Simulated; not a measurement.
# PtC6N6Sr2, r2SCAN: a self-consistent calculation at fixed positions

Program: an electronic-structure code (development build), plane waves with its own PAW datasets. The cell is a known structure type with other elements put in, at an estimated volume. It was generated, and needn't be a real material.

## Input

Lengths are in Å, energies in eV and positions fractional. Keys for the starting density, mixing and convergence are left out.

```yaml
crystal:
  lattice:
    - [3.594814, 6.226399, 0.0]
    - [-3.594814, 6.226399, 0.0]
    - [0.0, 0.0, 6.478232]
  atoms:
    - { symbol: Pt, position: [0.0, 0.0, 0.0] }
    - { symbol: C, position: [0.2222, 0.0, 0.1748] }
    - { symbol: C, position: [0.7778, 0.2222, 0.1748] }
    - { symbol: C, position: [0.0, 0.7778, 0.1748] }
    - { symbol: C, position: [0.7778, 0.0, 0.8252] }
    - { symbol: C, position: [0.0, 0.2222, 0.8252] }
    - { symbol: C, position: [0.2222, 0.7778, 0.8252] }
    - { symbol: "N", position: [0.346, 0.0, 0.2753] }
    - { symbol: "N", position: [0.654, 0.346, 0.2753] }
    - { symbol: "N", position: [0.0, 0.654, 0.2753] }
    - { symbol: "N", position: [0.654, 0.0, 0.7247] }
    - { symbol: "N", position: [0.0, 0.346, 0.7247] }
    - { symbol: "N", position: [0.346, 0.654, 0.7247] }
    - { symbol: Sr, position: [0.33333, 0.33334, 0.5] }
    - { symbol: Sr, position: [0.66667, 0.66666, 0.5] }
kpoints:
  mp_grid: { grid: [3, 3, 3], shift: [0.0, 0.0, 0.5] }
magnetization:
  spin_polarized: false
scf:
  occupations: { method: fermi_dirac }
  lower_state_search: "off"
hamiltonian:
  pseudopotentials: { kind: paw }
  xc: r2scan
basis:
  ecutwfc: 500
```

## Result

- Free energy: -23462.7392 eV per cell, -1564.1826 eV per atom (its zero depends on the PAW datasets)
- Energy extrapolated to zero smearing: -23462.5478 eV per cell
- Valence electrons: 92
- k-points at the start of the run: 7
- Spin: not polarised

Electrons near each atom are the smooth valence density's integral over a sphere (radii in Å: Pt 1.40, C 1.06, N 1.02, Sr 1.40). The spheres may overlap, only waves up to 11 Å⁻¹ are summed, and the values aren't ionic charges.

| Atom | Electrons |
|---|---|
| Pt 1 | 18.22 |
| C 2 | 4.98 |
| C 3 | 4.98 |
| C 4 | 4.98 |
| C 5 | 4.98 |
| C 6 | 4.98 |
| C 7 | 4.98 |
| N 8 | 5.51 |
| N 9 | 5.51 |
| N 10 | 5.51 |
| N 11 | 5.51 |
| N 12 | 5.51 |
| N 13 | 5.51 |
| Sr 14 | 7.97 |
| Sr 15 | 7.97 |

Long-wave Fourier components of the smooth valence density, as its integral over the cell times exp(-iG·r), in electrons:

| h k l | d, Å | Re | Im |
|---|---|---|---|
| 0 0 1 | 6.478 | 5.01 | 0.00 |
| 0 1 0 | 6.226 | 15.9 | 0.00 |
| 1 0 0 | 6.226 | 15.9 | 0.00 |
| 1 1 0 | 6.226 | 15.9 | 0.00 |
| 0 1 1 | 4.489 | 24.6 | 0.00 |
| 0 1 -1 | 4.489 | 24.6 | 0.00 |
| 1 0 1 | 4.489 | 24.6 | 0.00 |
| 1 0 -1 | 4.489 | 24.6 | 0.00 |
| 1 1 1 | 4.489 | 24.6 | 0.00 |
| 1 1 -1 | 4.489 | 24.6 | 0.00 |
| 1 -1 0 | 3.595 | 8.78 | 0.00 |
| 1 2 0 | 3.595 | 8.78 | 0.00 |
| 2 1 0 | 3.595 | 8.78 | 0.00 |
| 0 0 2 | 3.239 | -7.41 | 0.00 |

This state isn't known to be the ground state.
